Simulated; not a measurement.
# LiZnAs, PBE: a self-consistent calculation at fixed positions

Program: an electronic-structure code (development build), plane waves with its own PAW datasets. The cell is a known structure type with other elements put in, then strained and with its atoms displaced. It was generated, and needn't be a real material.

## Input

Lengths are in Å, energies in eV and positions fractional. Keys for the starting density, mixing and convergence are left out.

```yaml
crystal:
  lattice:
    - [0.014841, 2.998642, 2.973394]
    - [2.954745, 0.018374, 2.96986]
    - [3.043516, 3.083878, -0.070396]
  atoms:
    - { symbol: Li, position: [0.713874, 0.775478, 0.760718] }
    - { symbol: Zn, position: [0.247498, 0.270275, 0.240319] }
    - { symbol: As, position: [0.995992, 0.976572, 0.973405] }
kpoints:
  mp_grid: { grid: [5, 5, 5], shift: [0.0, 0.5, 0.0] }
magnetization:
  spin_polarized: false
scf:
  occupations: { method: fermi_dirac }
  lower_state_search: "off"
hamiltonian:
  pseudopotentials: { kind: paw }
  xc: pbe
basis:
  ecutwfc: 420
```

## Result

- Free energy: -8381.2777 eV per cell, -2793.7592 eV per atom (its zero depends on the PAW datasets)
- Energy extrapolated to zero smearing: -8381.2776 eV per cell
- Valence electrons: 30
- k-points at the start of the run: 63
- Spin: not polarised

Electrons near each atom are the smooth valence density's integral over a sphere (radii in Å: Li 1.40, Zn 1.40, As 1.40). The spheres may overlap, only waves up to 11 Å⁻¹ are summed, and the values aren't ionic charges.

| Atom | Electrons |
|---|---|
| Li 1 | 2.85 |
| Zn 2 | 11.25 |
| As 3 | 14.22 |

Long-wave Fourier components of the smooth valence density, as the integral over the cell of the density times exp(-iG·r), in electrons:

| h k l | d, Å | Re | Im |
|---|---|---|---|
| 0 0 1 | 3.570 | 11.8 | -5.26 |
| 1 1 1 | 3.460 | 10.8 | 10.7 |
| 1 0 0 | 3.438 | 10.7 | -6.81 |
| 0 1 0 | 3.432 | 10.0 | -5.35 |
| 1 0 1 | 3.030 | -0.27 | 1.01 |
| 1 1 0 | 3.006 | -0.24 | 2.56 |
| 0 1 1 | 2.990 | -0.59 | 4.12 |
| 1 1 2 | 2.165 | 15.1 | 3.67 |
| 0 1 -1 | 2.157 | 15.9 | -1.58 |
| 1 0 -1 | 2.146 | 15.8 | -0.93 |
| 2 1 1 | 2.111 | 15.1 | 2.75 |
| 1 2 1 | 2.095 | 14.6 | 2.03 |
| 1 -1 0 | 2.093 | 15.3 | 0.63 |
| 1 0 2 | 1.856 | 5.43 | 6.80 |

This state isn't known to be the ground state.
